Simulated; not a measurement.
# SiI2, PBEsol: a self-consistent calculation at fixed positions

Program: an electronic-structure code (development build), plane waves with its own PAW datasets. The cell is a known structure type with other elements put in, then strained and with its atoms displaced. It was generated, and needn't be a real material.

## Input

Lengths are in Å, energies in eV and positions fractional. Keys for the starting density, mixing and convergence are left out.

```yaml
crystal:
  lattice:
    - [2.001803, 3.58918, 0.009782]
    - [-2.086969, 3.63835, 0.013705]
    - [-0.006355, 0.021966, 6.869847]
  atoms:
    - { symbol: Si, position: [0.034112, 0.002986, 0.997695] }
    - { symbol: I, position: [0.363552, 0.356249, 0.257954] }
    - { symbol: I, position: [0.319382, 0.361736, 0.742184] }
kpoints:
  mp_grid: { grid: [5, 5, 3], shift: [0.0, 0.0, 0.5] }
magnetization:
  spin_polarized: false
scf:
  occupations: { method: fermi_dirac, width: 0.0379 }
  lower_state_search: "off"
hamiltonian:
  pseudopotentials: { kind: paw }
  xc: pbesol
basis:
  ecutwfc: 420
```

## Result

- Free energy: -15485.5945 eV per cell, -5161.8648 eV per atom (its zero depends on the PAW datasets)
- Energy extrapolated to zero smearing: -15485.5945 eV per cell
- Valence electrons: 38
- k-points at the start of the run: 38
- Spin: not polarised

Electrons near each atom are the smooth valence density's integral over a sphere (radii in Å: Si 1.40, I 1.40). The spheres may overlap, only waves up to 11 Å⁻¹ are summed, and the values aren't ionic charges.

| Atom | Electrons |
|---|---|
| Si 1 | 2.75 |
| I 2 | 15.07 |
| I 3 | 15.07 |

Long-wave Fourier components of the smooth valence density, as its integral over the cell times exp(-iG·r), in electrons:

| h k l | d, Å | Re | Im |
|---|---|---|---|
| 0 0 1 | 6.870 | 1.51 | 0.04 |
| 1 1 0 | 3.613 | -5.60 | 21.7 |
| 0 1 0 | 3.595 | -13.2 | -18.0 |
| 1 0 0 | 3.522 | -10.9 | -19.3 |
| 0 0 2 | 3.435 | -21.0 | 0.06 |
| 1 1 1 | 3.206 | 2.23 | -3.66 |
| 0 1 1 | 3.191 | 1.56 | 0.46 |
| 1 1 -1 | 3.189 | 0.64 | 1.24 |
| 0 1 -1 | 3.179 | 2.01 | 1.00 |
| 1 0 1 | 3.136 | 3.19 | 3.03 |
| 1 0 -1 | 3.132 | 0.03 | -1.87 |
| 1 1 2 | 2.497 | 5.51 | -15.8 |
| 0 1 2 | 2.489 | 11.1 | 13.0 |
| 1 1 -2 | 2.482 | 5.62 | -16.1 |

This state isn't known to be the ground state.
